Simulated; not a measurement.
# K2B2H8, PBE: a self-consistent calculation at fixed positions

Program: an electronic-structure code (development build), plane waves with its own PAW datasets. The cell is a known structure type with other elements put in, then strained and with its atoms displaced. It was generated, and needn't be a real material.

## Input

Lengths are in Å, energies in eV and positions fractional. Keys for the starting density, mixing and convergence are left out.

```yaml
crystal:
  lattice:
    - [5.536971, 0.225984, -0.150379]
    - [0.225984, 5.633915, 0.020849]
    - [-0.109558, 0.015189, 4.016087]
  atoms:
    - { symbol: K, position: [0.26119, 0.255814, 0.355252] }
    - { symbol: K, position: [0.727794, 0.74507, 0.630744] }
    - { symbol: B, position: [0.235361, 0.731197, 0.956747] }
    - { symbol: B, position: [0.722993, 0.222086, 0.993288] }
    - { symbol: H, position: [0.429619, 0.772701, 0.178814] }
    - { symbol: H, position: [0.769455, 0.438654, 0.160729] }
    - { symbol: H, position: [0.068081, 0.741923, 0.181586] }
    - { symbol: H, position: [0.737283, 0.078392, 0.172661] }
    - { symbol: H, position: [0.898944, 0.226747, 0.836991] }
    - { symbol: H, position: [0.283938, 0.583359, 0.795902] }
    - { symbol: H, position: [0.546835, 0.257943, 0.809308] }
    - { symbol: H, position: [0.233495, 0.952183, 0.830894] }
kpoints:
  mp_grid: { grid: [3, 3, 5], shift: [0.5, 0.0, 0.5] }
magnetization:
  spin_polarized: false
scf:
  occupations: { method: fermi_dirac }
  lower_state_search: "off"
hamiltonian:
  pseudopotentials: { kind: paw }
  xc: pbe
basis:
  ecutwfc: 420
```

## Result

- Free energy: -3516.8671 eV per cell, -293.0723 eV per atom (its zero depends on the PAW datasets)
- Energy extrapolated to zero smearing: -3516.8671 eV per cell
- Valence electrons: 32
- k-points at the start of the run: 23
- Spin: not polarised

Electrons near each atom are the smooth valence density's integral over a sphere (radii in Å: K 1.40, B 1.15, H 0.66). The spheres may overlap, only waves up to 11 Å⁻¹ are summed, and the values aren't ionic charges.

| Atom | Electrons |
|---|---|
| K 1 | 7.84 |
| K 2 | 7.85 |
| B 3 | 3.34 |
| B 4 | 3.62 |
| H 5 | 0.70 |
| H 6 | 0.68 |
| H 7 | 0.71 |
| H 8 | 0.90 |
| H 9 | 0.80 |
| H 10 | 0.89 |
| H 11 | 0.81 |
| H 12 | 0.71 |

Long-wave Fourier components of the smooth valence density, as its integral over the cell times exp(-iG·r), in electrons:

| h k l | d, Å | Re | Im |
|---|---|---|---|
| 0 1 0 | 5.620 | -0.13 | -0.03 |
| 1 0 0 | 5.517 | -1.91 | 0.04 |
| 1 1 0 | 4.107 | -5.56 | 0.63 |
| 0 0 1 | 4.011 | -1.08 | 0.30 |
| 1 -1 0 | 3.787 | 5.46 | 0.34 |
| 1 0 -1 | 3.333 | 7.13 | 0.43 |
| 0 1 1 | 3.282 | -6.54 | -0.49 |
| 0 1 -1 | 3.248 | 7.50 | -0.60 |
| 1 0 1 | 3.163 | -5.53 | -0.46 |
| 1 1 -1 | 2.918 | 9.12 | -0.50 |
| 1 1 1 | 2.824 | 10.3 | 1.92 |
| 1 -1 -1 | 2.817 | -9.17 | -0.11 |
| 0 2 0 | 2.810 | -12.8 | -1.04 |
| 2 0 0 | 2.759 | -12.4 | -0.78 |

This state isn't known to be the ground state.
